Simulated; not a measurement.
# HoClO3BBi2, r2SCAN: a self-consistent calculation at fixed positions

Program: an electronic-structure code (development build), plane waves with its own PAW datasets. The cell is a crystal's, with a point defect. It was generated, and needn't be a real material.

## Input

Lengths are in Å, energies in eV and positions fractional. Keys for the starting density, mixing and convergence are left out.

```yaml
crystal:
  lattice:
    - [3.845051, 0.046449, -0.055658]
    - [0.046449, 3.991068, -0.070828]
    - [-0.12847, -0.163486, 8.975515]
  atoms:
    - { symbol: Ho, position: [0.978106, 0.006277, 0.995223] }
    - { symbol: Cl, position: [0.023233, 0.006719, 0.49471] }
    - { symbol: O, position: [0.52122, 0.00737, 0.843963] }
    - { symbol: B, position: [0.004541, 0.486691, 0.866416] }
    - { symbol: O, position: [0.486983, 0.008301, 0.165132] }
    - { symbol: O, position: [0.003219, 0.461479, 0.159209] }
    - { symbol: Bi, position: [0.506159, 0.483321, 0.730635] }
    - { symbol: Bi, position: [0.504827, 0.524094, 0.279014] }
kpoints:
  mp_grid: { grid: [5, 5, 2], shift: [0.5, 0.5, 0.5] }
magnetization:
  spin_polarized: false
scf:
  occupations: { method: fermi_dirac, width: 0.1218 }
  lower_state_search: standard
hamiltonian:
  pseudopotentials: { kind: paw }
  xc: r2scan
total_charge: -2
basis:
  ecutwfc: 500
```

## Result

- Free energy: -39075.0504 eV per cell, -4884.3813 eV per atom (its zero depends on the PAW datasets)
- Energy extrapolated to zero smearing: -39074.8604 eV per cell
- Valence electrons: 81
- k-points at the start of the run: 25
- Spin: not polarised

Electrons near each atom are the smooth valence density's integral over a sphere (radii in Å: Ho 1.40, Cl 1.28, O 0.95, B 1.15, Bi 1.40). The spheres may overlap, only waves up to 11 Å⁻¹ are summed, and the values aren't ionic charges.

| Atom | Electrons |
|---|---|
| Ho 1 | 19.35 |
| Cl 2 | 6.31 |
| O 3 | 5.79 |
| B 4 | 3.06 |
| O 5 | 5.75 |
| O 6 | 5.75 |
| Bi 7 | 13.16 |
| Bi 8 | 12.91 |

Long-wave Fourier components of the smooth valence density, as its integral over the cell times exp(-iG·r), in electrons:

| h k l | d, Å | Re | Im |
|---|---|---|---|
| 0 0 1 | 8.969 | 20.4 | -2.36 |
| 0 0 2 | 4.484 | -5.68 | 0.31 |
| 0 1 0 | 3.988 | 3.98 | -2.31 |
| 1 0 0 | 3.843 | -2.33 | 2.25 |
| 0 1 -1 | 3.693 | 13.8 | -4.05 |
| 0 1 1 | 3.597 | 16.5 | 0.91 |
| 1 0 -1 | 3.569 | 13.4 | 5.09 |
| 1 0 1 | 3.497 | 11.1 | 0.25 |
| 0 1 -2 | 3.034 | 31.8 | -3.26 |
| 0 0 3 | 2.990 | 2.26 | 1.36 |
| 1 0 -2 | 2.959 | 34.3 | 3.48 |
| 0 1 2 | 2.929 | 27.9 | 2.59 |
| 1 0 2 | 2.878 | 31.5 | -1.84 |
| 1 1 0 | 2.800 | 16.4 | -0.57 |

This state isn't known to be the ground state.
